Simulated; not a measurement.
# Tl4Ca2O8, r2SCAN: a self-consistent calculation at fixed positions

Program: an electronic-structure code (development build), plane waves with its own PAW datasets. The cell is strained, with displaced atoms. It was generated, and needn't be a real material.

## Input

Lengths are in Å, energies in eV and positions fractional. Keys for the starting density, mixing and convergence are left out.

```yaml
crystal:
  lattice:
    - [3.357153, -0.029239, -0.02649]
    - [1.727031, -5.478746, -0.05666]
    - [0.083473, -0.082552, -10.180299]
  atoms:
    - { symbol: Tl, position: [0.347096, 0.271705, 0.931079] }
    - { symbol: Tl, position: [0.637805, 0.733714, 0.42526] }
    - { symbol: Tl, position: [0.638552, 0.733629, 0.072669] }
    - { symbol: Tl, position: [0.369438, 0.269284, 0.574411] }
    - { symbol: Ca, position: [0.102785, 0.789648, 0.752179] }
    - { symbol: Ca, position: [0.886479, 0.209984, 0.25134] }
    - { symbol: O, position: [0.299141, 0.422308, 0.366952] }
    - { symbol: O, position: [0.719157, 0.564591, 0.871538] }
    - { symbol: O, position: [0.709725, 0.575828, 0.630409] }
    - { symbol: O, position: [0.28854, 0.425436, 0.124118] }
    - { symbol: O, position: [0.000595, 0.998102, 0.999763] }
    - { symbol: O, position: [0.991525, 0.994877, 0.500351] }
    - { symbol: O, position: [0.454911, 0.091499, 0.749226] }
    - { symbol: O, position: [0.553521, 0.920214, 0.252384] }
kpoints:
  mp_grid: { grid: [6, 4, 2], shift: [0.5, 0.5, 0.0] }
magnetization:
  spin_polarized: false
scf:
  occupations: { method: gaussian, width: 0.0927 }
  lower_state_search: "off"
hamiltonian:
  pseudopotentials: { kind: paw }
  xc: r2scan
basis:
  ecutwfc: 500
```

## Result

- Free energy: -54025.6551 eV per cell, -3858.9754 eV per atom (its zero depends on the PAW datasets)
- Energy extrapolated to zero smearing: -54025.6551 eV per cell
- Valence electrons: 120
- k-points at the start of the run: 24
- Spin: not polarised

Electrons near each atom are the smooth valence density's integral over a sphere (radii in Å: Tl 1.40, Ca 1.40, O 0.95). The spheres may overlap, only waves up to 11 Å⁻¹ are summed, and the values aren't ionic charges.

| Atom | Electrons |
|---|---|
| Tl 1 | 11.36 |
| Tl 2 | 11.37 |
| Tl 3 | 11.30 |
| Tl 4 | 11.35 |
| Ca 5 | 8.58 |
| Ca 6 | 8.63 |
| O 7 | 5.61 |
| O 8 | 5.62 |
| O 9 | 5.61 |
| O 10 | 5.63 |
| O 11 | 5.63 |
| O 12 | 5.63 |
| O 13 | 5.74 |
| O 14 | 5.75 |

Long-wave Fourier components of the smooth valence density, as its integral over the cell times exp(-iG·r), in electrons:

| h k l | d, Å | Re | Im |
|---|---|---|---|
| 0 0 1 | 10.178 | 0.45 | -0.20 |
| 0 1 0 | 5.463 | -0.07 | -0.42 |
| 0 0 2 | 5.089 | 7.83 | 0.17 |
| 0 1 1 | 4.846 | 0.26 | -0.87 |
| 0 1 -1 | 4.782 | -1.51 | 0.26 |
| 0 1 2 | 3.753 | -3.62 | 0.23 |
| 0 1 -2 | 3.695 | -3.09 | 0.24 |
| 0 0 3 | 3.393 | 1.92 | -0.18 |
| 1 1 0 | 3.224 | -14.5 | 1.40 |
| 1 0 0 | 3.193 | -13.6 | 0.73 |
| 1 1 1 | 3.091 | -5.65 | -0.71 |
| 1 1 -1 | 3.056 | 4.11 | -0.60 |
| 1 0 1 | 3.056 | 7.65 | -0.37 |
| 1 0 -1 | 3.038 | -5.51 | -1.81 |

This state isn't known to be the ground state.
